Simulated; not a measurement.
# Ce4O4Cd2S4, a composed functional: a self-consistent calculation at fixed positions

Program: an electronic-structure code (development build), plane waves with its own PAW datasets. The cell is a known structure type with other elements put in, at an estimated volume. It was generated, and needn't be a real material.

## Input

Lengths are in Å, energies in eV and positions fractional. Keys for the starting density, mixing and convergence are left out.

```yaml
crystal:
  lattice:
    - [3.935296, 0.0, 0.0]
    - [0.0, 3.935296, 0.0]
    - [0.0, 0.0, 18.103853]
  atoms:
    - { symbol: Ce, position: [0.5, 0.0, 0.18464] }
    - { symbol: Ce, position: [0.5, 0.0, 0.68464] }
    - { symbol: Ce, position: [0.0, 0.5, 0.31536] }
    - { symbol: Ce, position: [0.0, 0.5, 0.81536] }
    - { symbol: O, position: [0.0, 0.0, 0.24891] }
    - { symbol: O, position: [0.5, 0.5, 0.74891] }
    - { symbol: O, position: [0.5, 0.5, 0.25109] }
    - { symbol: O, position: [0.0, 0.0, 0.75109] }
    - { symbol: Cd, position: [0.0, 0.0, 0.0] }
    - { symbol: Cd, position: [0.5, 0.5, 0.5] }
    - { symbol: S, position: [0.0, 0.5, 0.59314] }
    - { symbol: S, position: [0.0, 0.5, 0.09314] }
    - { symbol: S, position: [0.5, 0.0, 0.90686] }
    - { symbol: S, position: [0.5, 0.0, 0.40686] }
kpoints:
  mp_grid: { grid: [5, 5, 1], shift: [0.5, 0.5, 0.5] }
magnetization:
  spin_polarized: false
scf:
  occupations: { method: fermi_dirac }
  lower_state_search: "off"
hamiltonian:
  pseudopotentials: { kind: paw }
  xc: { exchange: { rpw86: 0.56, b88: 0.44 }, correlation: pbesol }
basis:
  ecutwfc: 420
```

## Result

- Free energy: -49086.2943 eV per cell, -3506.1639 eV per atom (its zero depends on the PAW datasets)
- Energy extrapolated to zero smearing: -49085.7578 eV per cell
- Valence electrons: 136
- k-points at the start of the run: 6
- Spin: not polarised

Electrons near each atom are the smooth valence density's integral over a sphere (radii in Å: Ce 1.40, O 0.95, Cd 1.40, S 1.32). The spheres may overlap, only waves up to 11 Å⁻¹ are summed, and the values aren't ionic charges.

| Atom | Electrons |
|---|---|
| Ce 1 | 9.45 |
| Ce 2 | 9.45 |
| Ce 3 | 9.45 |
| Ce 4 | 9.45 |
| O 5 | 5.78 |
| O 6 | 5.78 |
| O 7 | 5.78 |
| O 8 | 5.78 |
| Cd 9 | 18.73 |
| Cd 10 | 18.73 |
| S 11 | 5.32 |
| S 12 | 5.32 |
| S 13 | 5.32 |
| S 14 | 5.32 |

Long-wave Fourier components of the smooth valence density, as its integral over the cell times exp(-iG·r), in electrons:

| h k l | d, Å | Re | Im |
|---|---|---|---|
| 0 0 2 | 9.052 | -5.67 | 0.00 |
| 0 0 4 | 4.526 | 40.4 | 0.00 |
| 0 1 1 | 3.845 | 30.8 | 0.00 |
| 0 1 -1 | 3.845 | 30.8 | 0.00 |
| 1 0 1 | 3.845 | 30.8 | 0.00 |
| 1 0 -1 | 3.845 | 30.8 | 0.00 |
| 0 1 2 | 3.609 | 0.00 | -4.61 |
| 0 1 -2 | 3.609 | 0.00 | 4.61 |
| 1 0 2 | 3.609 | 0.00 | 4.61 |
| 1 0 -2 | 3.609 | 0.00 | -4.61 |
| 0 1 3 | 3.296 | 28.1 | 0.00 |
| 0 1 -3 | 3.296 | 28.1 | 0.00 |
| 1 0 3 | 3.296 | 28.1 | 0.00 |
| 1 0 -3 | 3.296 | 28.1 | 0.00 |

This state isn't known to be the ground state.
